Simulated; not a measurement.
# Te2AgSb, a composed functional: a self-consistent calculation at fixed positions

Program: an electronic-structure code (development build), plane waves with its own PAW datasets. The cell is a slab in vacuum. It was generated, and needn't be a real material.

## Input

Lengths are in Å, energies in eV and positions fractional. Keys for the starting density, mixing and convergence are left out.

```yaml
crystal:
  lattice:
    - [7.403203, 0.0, 0.0]
    - [1.25167, -4.101298, 0.0]
    - [0.0, 0.0, 19.78076833]
  atoms:
    - { symbol: Te, position: [0.767712, 0.753243, 0.42971031] }
    - { symbol: Te, position: [0.216965, 0.856215, 0.53641748] }
    - { symbol: Ag, position: [0.49617, 0.247637, 0.48079742] }
    - { symbol: Sb, position: [0.889957, 0.559968, 0.5702897] }
kpoints:
  mp_grid: { grid: [3, 5, 1], shift: [0.5, 0.0, 0.0] }
magnetization:
  spin_polarized: false
scf:
  occupations: { method: methfessel_paxton, width: 0.2096 }
  lower_state_search: "off"
hamiltonian:
  pseudopotentials: { kind: paw }
  xc: { exchange: { slater: 0.53, rpbe: 0.47 }, correlation: pbe }
efield:
  axis: 3
  dipole_correction: true
basis:
  ecutwfc: 420
```

## Result

- Free energy: -27615.6905 eV per cell, -6903.9226 eV per atom (its zero depends on the PAW datasets)
- Energy extrapolated to zero smearing: -27615.6905 eV per cell
- Valence electrons: 66
- k-points at the start of the run: 8
- Spin: not polarised

Electrons near each atom are the smooth valence density's integral over a sphere (radii in Å: Te 1.40, Ag 1.40, Sb 1.40). The spheres may overlap, only waves up to 11 Å⁻¹ are summed, and the values aren't ionic charges.

| Atom | Electrons |
|---|---|
| Te 1 | 13.96 |
| Te 2 | 13.92 |
| Ag 3 | 17.88 |
| Sb 4 | 12.79 |

Long-wave Fourier components of the smooth valence density, as its integral over the cell times exp(-iG·r), in electrons:

| h k l | d, Å | Re | Im |
|---|---|---|---|
| 0 0 1 | 19.781 | -61.6 | 0.87 |
| 0 0 2 | 9.890 | 49.7 | -1.51 |
| 1 0 0 | 7.081 | -2.72 | 8.14 |
| 1 0 1 | 6.667 | 9.34 | 0.04 |
| 1 0 -1 | 6.667 | -1.74 | -12.6 |
| 0 0 3 | 6.594 | -33.7 | 1.78 |
| 1 0 2 | 5.757 | -16.7 | -10.1 |
| 1 0 -2 | 5.757 | 3.37 | 12.9 |
| 0 0 4 | 4.945 | 17.3 | -1.66 |
| 1 0 3 | 4.825 | 23.0 | 19.6 |
| 1 0 -3 | 4.825 | -2.41 | -9.78 |
| 1 1 0 | 4.107 | -11.9 | 7.94 |
| 0 1 0 | 4.101 | -2.30 | 9.88 |
| 1 0 4 | 4.054 | -27.0 | -26.4 |

This state isn't known to be the ground state.
